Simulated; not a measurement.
# GaCo, r2SCAN: a self-consistent calculation at fixed positions

Program: an electronic-structure code (development build), plane waves with its own PAW datasets. The cell matches entry 1525477 of the Crystallography Open Database, at 1.039 times its volume per atom.

## Input

Lengths are in Å, energies in eV and positions fractional. Keys for the starting density, mixing and convergence are left out.

```yaml
crystal:
  lattice:
    - [2.92015894, 0.0, 0.0]
    - [0.0, 2.92015894, 0.0]
    - [0.0, 0.0, 2.92015894]
  atoms:
    - { symbol: Ga, position: [0.5, 0.5, 0.5] }
    - { symbol: Co, position: [0.0, 0.0, 0.0] }
kpoints:
  mp_grid: { grid: [6, 6, 6], shift: [0.5, 0.5, 0.5] }
magnetization:
  spin_polarized: false
scf:
  occupations: { method: fermi_dirac, width: 0.0218 }
  lower_state_search: "off"
hamiltonian:
  pseudopotentials: { kind: paw }
  xc: r2scan
basis:
  ecutwfc: 500
```

## Result

- Free energy: -8922.0677 eV per cell, -4461.0339 eV per atom (its zero depends on the PAW datasets)
- Energy extrapolated to zero smearing: -8922.0662 eV per cell
- Valence electrons: 30
- k-points at the start of the run: 10
- Spin: not polarised

Electrons near each atom are the smooth valence density's integral over a sphere (radii in Å: Ga 1.40, Co 1.39). The spheres may overlap, only waves up to 11 Å⁻¹ are summed, and the values aren't ionic charges.

| Atom | Electrons |
|---|---|
| Ga 1 | 12.57 |
| Co 2 | 17.08 |

Long-wave Fourier components of the smooth valence density, as its integral over the cell times exp(-iG·r), in electrons:

| h k l | d, Å | Re | Im |
|---|---|---|---|
| 0 0 1 | 2.920 | 3.53 | 0.00 |
| 0 1 0 | 2.920 | 3.53 | 0.00 |
| 1 0 0 | 2.920 | 3.53 | 0.00 |
| 0 1 1 | 2.065 | 16.9 | 0.00 |
| 0 1 -1 | 2.065 | 16.9 | 0.00 |
| 1 0 1 | 2.065 | 16.9 | 0.00 |
| 1 0 -1 | 2.065 | 16.9 | 0.00 |
| 1 1 0 | 2.065 | 16.9 | 0.00 |
| 1 -1 0 | 2.065 | 16.9 | 0.00 |
| 1 1 1 | 1.686 | 2.13 | 0.00 |
| 1 1 -1 | 1.686 | 2.13 | 0.00 |
| 1 -1 1 | 1.686 | 2.13 | 0.00 |
| 1 -1 -1 | 1.686 | 2.13 | 0.00 |
| 0 0 2 | 1.460 | 12.1 | 0.00 |

This state isn't known to be the ground state.
